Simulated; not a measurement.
# Sn, a composed functional: a self-consistent calculation at fixed positions

Program: an electronic-structure code (development build), plane waves with its own PAW datasets. The system is an isolated atom, molecule or cluster in a periodic box.

## Input

Lengths are in Å, energies in eV and positions fractional. Keys for the starting density, mixing and convergence are left out.

```yaml
crystal:
  lattice:
    - [11.595974, 0.0, 0.0]
    - [0.0, 11.908694, 0.0]
    - [0.0, 0.0, 11.516603]
  atoms:
    - { symbol: Sn, position: [0.115103, 0.018888, 0.175219] }
kpoints:
  mp_grid: { grid: [1, 1, 1], shift: [0.0, 0.0, 0.0] }
magnetization:
  spin_polarized: false
scf:
  occupations: { method: fermi_dirac }
  lower_state_search: "off"
hamiltonian:
  pseudopotentials: { kind: paw }
  xc: { exchange: r2scan, correlation: pbesol }
basis:
  ecutwfc: 500
```

## Result

- Free energy: -6043.5262 eV per cell, -6043.5262 eV per atom (its zero depends on the PAW datasets)
- Energy extrapolated to zero smearing: -6043.3352 eV per cell
- Valence electrons: 14
- k-points at the start of the run: 1
- Spin: not polarised

Electrons near each atom are the smooth valence density's integral over a sphere (radii in Å: Sn 1.40). The spheres may overlap, only waves up to 11 Å⁻¹ are summed, and the values aren't ionic charges.

| Atom | Electrons |
|---|---|
| Sn 1 | 11.94 |

Long-wave Fourier components of the smooth valence density, as its integral over the cell times exp(-iG·r), in electrons:

| h k l | d, Å | Re | Im |
|---|---|---|---|
| 0 1 0 | 11.909 | 13.3 | -1.58 |
| 1 0 0 | 11.596 | 9.99 | -8.82 |
| 0 0 1 | 11.517 | 6.03 | -11.9 |
| 1 1 0 | 8.308 | 8.50 | -9.52 |
| 1 -1 0 | 8.308 | 10.5 | -7.25 |
| 0 1 1 | 8.279 | 4.39 | -12.0 |
| 0 1 -1 | 8.279 | 7.08 | 10.6 |
| 1 0 1 | 8.171 | -3.19 | -12.3 |
| 1 0 -1 | 8.171 | 11.8 | 4.69 |
| 1 1 1 | 6.738 | -4.44 | -11.4 |
| 1 1 -1 | 6.738 | 11.8 | 3.13 |
| 1 -1 1 | 6.738 | -1.64 | -12.1 |
| 1 -1 -1 | 6.738 | 10.7 | 5.81 |
| 0 2 0 | 5.954 | 11.5 | -2.77 |

This state isn't known to be the ground state.
